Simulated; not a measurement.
# Se4BAsO6Ba2SbBi, a composed functional: a self-consistent calculation at fixed positions

Program: an electronic-structure code (development build), plane waves with its own PAW datasets. The cell is a stack of two films. It was generated, and needn't be a real material.

## Input

Lengths are in Å, energies in eV and positions fractional. Keys for the starting density, mixing and convergence are left out.

```yaml
crystal:
  lattice:
    - [5.954216, -0.015744, -0.004144]
    - [2.983548, -5.571325, -0.01069]
    - [-0.007629, 0.016936, 10.894023]
  atoms:
    - { symbol: Se, position: [0.073375, 0.909612, 0.388876] }
    - { symbol: Se, position: [0.596094, 0.68804, 0.193926] }
    - { symbol: Se, position: [0.322563, 0.261618, 0.277557] }
    - { symbol: Se, position: [0.025373, 0.015139, 0.089757] }
    - { symbol: B, position: [0.252435, 0.981999, 0.239129] }
    - { symbol: As, position: [0.753669, 0.980505, 0.235303] }
    - { symbol: O, position: [0.236732, 0.954742, 0.817274] }
    - { symbol: O, position: [0.693538, 0.522561, 0.784588] }
    - { symbol: O, position: [0.095745, 0.272113, 0.549991] }
    - { symbol: O, position: [0.534459, 0.322582, 0.53043] }
    - { symbol: O, position: [0.094609, 0.758372, 0.573975] }
    - { symbol: O, position: [0.669436, 0.999595, 0.800402] }
    - { symbol: Ba, position: [0.221179, 0.47436, 0.791897] }
    - { symbol: Ba, position: [0.54149, 0.788802, 0.557977] }
    - { symbol: Sb, position: [0.547711, 0.802423, 0.89998] }
    - { symbol: Bi, position: [0.88654, 0.13376, 0.678851] }
kpoints:
  mp_grid: { grid: [4, 3, 2], shift: [0.5, 0.5, 0.0] }
magnetization:
  spin_polarized: false
scf:
  occupations: { method: fermi_dirac, width: 0.0696 }
  lower_state_search: "off"
hamiltonian:
  pseudopotentials: { kind: paw }
  xc:
    exchange: { pbe: { weight: 1.0, kappa: 0.889, mu: 0.2792 } }
    correlation: pbesol
basis:
  ecutwfc: 420
```

## Result

- Free energy: -61625.6944 eV per cell, -3851.6059 eV per atom (its zero depends on the PAW datasets)
- Energy extrapolated to zero smearing: -61625.6024 eV per cell
- Valence electrons: 168
- k-points at the start of the run: 12
- Spin: not polarised

Electrons near each atom are the smooth valence density's integral over a sphere (radii in Å: Se 1.40, B 1.15, As 1.40, O 0.95, Ba 1.40, Sb 1.40, Bi 1.40). The spheres may overlap, only waves up to 11 Å⁻¹ are summed, and the values aren't ionic charges.

| Atom | Electrons |
|---|---|
| Se 1 | 15.06 |
| Se 2 | 15.06 |
| Se 3 | 15.04 |
| Se 4 | 15.11 |
| B 5 | 2.98 |
| As 6 | 14.16 |
| O 7 | 5.73 |
| O 8 | 5.66 |
| O 9 | 5.42 |
| O 10 | 5.37 |
| O 11 | 5.51 |
| O 12 | 5.65 |
| Ba 13 | 7.31 |
| Ba 14 | 7.32 |
| Sb 15 | 13.58 |
| Bi 16 | 12.63 |

Long-wave Fourier components of the smooth valence density, as its integral over the cell times exp(-iG·r), in electrons:

| h k l | d, Å | Re | Im |
|---|---|---|---|
| 0 0 1 | 10.894 | -6.60 | -9.73 |
| 0 1 0 | 5.563 | 43.9 | 12.7 |
| 0 0 2 | 5.447 | -34.9 | -4.74 |
| 1 1 0 | 5.258 | 13.8 | -10.1 |
| 1 0 0 | 5.242 | 0.48 | 3.48 |
| 0 1 -1 | 4.961 | 2.87 | 28.5 |
| 0 1 1 | 4.949 | 6.96 | -2.64 |
| 1 1 -1 | 4.740 | -19.3 | -19.1 |
| 1 1 1 | 4.730 | 1.71 | -11.5 |
| 1 0 1 | 4.724 | -16.9 | 9.69 |
| 1 0 -1 | 4.723 | -6.29 | 10.5 |
| 0 1 -2 | 3.898 | 4.46 | 6.82 |
| 0 1 2 | 3.886 | -13.6 | 6.97 |
| 1 1 -2 | 3.788 | 18.6 | 5.09 |

This state isn't known to be the ground state.
